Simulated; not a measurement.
# As4Sn4, r2SCAN0: a self-consistent calculation at fixed positions

Program: an electronic-structure code (development build), plane waves with its own PAW datasets. The cell is a known structure type with other elements put in, then strained and with its atoms displaced. It was generated, and needn't be a real material.

## Input

Lengths are in Å, energies in eV and positions fractional. Keys for the starting density, mixing and convergence are left out.

```yaml
crystal:
  lattice:
    - [6.516855, -0.03932, -0.066132]
    - [-0.025418, 4.004543, -0.020755]
    - [-0.070353, -0.034155, 6.63529]
  atoms:
    - { symbol: As, position: [0.010142, 0.246309, 0.192544] }
    - { symbol: As, position: [0.480791, 0.708592, 0.658179] }
    - { symbol: As, position: [0.521165, 0.189626, 0.318118] }
    - { symbol: As, position: [0.026299, 0.706975, 0.808148] }
    - { symbol: Sn, position: [0.196691, 0.184773, 0.602462] }
    - { symbol: Sn, position: [0.30787, 0.725944, 0.128552] }
    - { symbol: Sn, position: [0.687, 0.31298, 0.899258] }
    - { symbol: Sn, position: [0.73675, 0.762118, 0.428283] }
kpoints:
  mp_grid: { grid: [2, 3, 2], shift: [0, 0, 0] }
magnetization:
  spin_polarized: false
scf:
  occupations: { method: fermi_dirac }
hamiltonian:
  pseudopotentials: { kind: paw }
  xc: r2scan0
basis:
  ecutwfc: 500
```

## Result

The hybrid ran on the mesh above. Its free energy and density were then corrected to a 3×5×3 mesh, by adding the change that an r2SCAN run showed between the two meshes.

- Free energy: -43603.9179 eV per cell, -5450.4897 eV per atom (its zero depends on the PAW datasets)
- Valence electrons: 116
- k-points at the start of the run: 8
- Spin: not polarised

Electrons near each atom are the smooth valence density's integral over a sphere (radii in Å: As 1.40, Sn 1.40). The spheres may overlap, only waves up to 11 Å⁻¹ are summed, and the values aren't ionic charges.

| Atom | Electrons |
|---|---|
| As 1 | 13.95 |
| As 2 | 14.41 |
| As 3 | 14.36 |
| As 4 | 14.11 |
| Sn 5 | 12.29 |
| Sn 6 | 12.26 |
| Sn 7 | 12.18 |
| Sn 8 | 12.59 |

Long-wave Fourier components of the smooth valence density, as its integral over the cell times exp(-iG·r), in electrons:

| h k l | d, Å | Re | Im |
|---|---|---|---|
| 0 0 1 | 6.634 | -5.88 | -0.60 |
| 1 0 0 | 6.515 | -5.97 | -2.44 |
| 1 0 -1 | 4.698 | 11.1 | -4.87 |
| 1 0 1 | 4.601 | 14.1 | 2.13 |
| 0 1 0 | 4.004 | -2.14 | 1.57 |
| 0 1 -1 | 3.444 | 9.59 | 4.53 |
| 1 -1 0 | 3.431 | -3.76 | 1.06 |
| 0 1 1 | 3.412 | -26.1 | -11.8 |
| 1 1 0 | 3.393 | 1.91 | -7.55 |
| 0 0 2 | 3.317 | -17.3 | -3.58 |
| 2 0 0 | 3.258 | 13.1 | -12.3 |
| 1 -1 -1 | 3.050 | -32.4 | -8.14 |
| 1 1 -1 | 3.045 | 22.9 | 0.62 |
| 1 -1 1 | 3.045 | -14.6 | -0.07 |

This state isn't known to be the ground state.
